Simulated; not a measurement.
# Ti2O4, a composed functional: a self-consistent calculation at fixed positions

Program: an electronic-structure code (development build), plane waves with its own PAW datasets. The cell is strained, with displaced atoms. It was generated, and needn't be a real material.

## Input

Lengths are in Å, energies in eV and positions fractional. Keys for the starting density, mixing and convergence are left out.

```yaml
crystal:
  lattice:
    - [-2.0559921, 1.80830782, 4.59214488]
    - [1.9310227, -2.05763292, 4.64157333]
    - [1.93949175, 1.94113257, -4.69124571]
  atoms:
    - { symbol: Ti, position: [0.99373368, 0.00594073, 0.98859274] }
    - { symbol: Ti, position: [0.75881747, 0.25468378, 0.53640158] }
    - { symbol: O, position: [0.14414544, 0.14805727, 0.94801186] }
    - { symbol: O, position: [0.89636711, 0.39151354, 0.46045214] }
    - { symbol: O, position: [0.54786251, 0.07492376, 0.48492804] }
    - { symbol: O, position: [0.83384943, 0.81471615, 0.98113593] }
kpoints:
  mp_grid: { grid: [3, 3, 4], shift: [0, 0, 0] }
magnetization:
  spin_polarized: false
scf:
  occupations: { method: fermi_dirac }
hamiltonian:
  pseudopotentials: { kind: paw }
  xc:
    exchange: pbe
    correlation: pbe
    exx: { coeff: 0.475, omega: 0.179 }
basis:
  ecutwfc: 420
```

## Result

The hybrid ran on the mesh above. Its free energy and density were then corrected to a 5×5×7 mesh, by adding the change that a PBE run showed between the two meshes.

- Free energy: -7265.9975 eV per cell, -1210.9996 eV per atom (its zero depends on the PAW datasets)
- Valence electrons: 48
- k-points at the start of the run: 19
- Spin: not polarised

Electrons near each atom are the smooth valence density's integral over a sphere (radii in Å: Ti 1.40, O 0.95). The spheres may overlap, only waves up to 11 Å⁻¹ are summed, and the values aren't ionic charges.

| Atom | Electrons |
|---|---|
| Ti 1 | 14.02 |
| Ti 2 | 13.75 |
| O 3 | 6.22 |
| O 4 | 6.01 |
| O 5 | 6.18 |
| O 6 | 6.07 |

Long-wave Fourier components of the smooth valence density, as its integral over the cell times exp(-iG·r), in electrons:

| h k l | d, Å | Re | Im |
|---|---|---|---|
| 1 1 -1 | 4.611 | 0.43 | -0.94 |
| 1 0 -1 | 3.601 | 14.1 | -12.8 |
| 0 1 -1 | 3.534 | 10.7 | 11.3 |
| 0 1 0 | 3.527 | 13.2 | -13.1 |
| 1 0 0 | 3.402 | 12.9 | 12.9 |
| 1 -1 0 | 2.775 | 0.03 | -0.40 |
| 0 0 1 | 2.607 | 0.06 | 2.35 |
| 1 2 -2 | 2.441 | -0.25 | 2.33 |
| 2 1 -2 | 2.440 | -2.86 | -1.22 |
| 0 2 -1 | 2.399 | 3.35 | -0.06 |
| 1 2 -1 | 2.372 | -0.99 | -3.05 |
| 2 0 -1 | 2.357 | 3.20 | 0.15 |
| 1 1 -2 | 2.328 | 1.91 | 2.78 |
| 2 1 -1 | 2.313 | -3.40 | 1.08 |

This state isn't known to be the ground state.
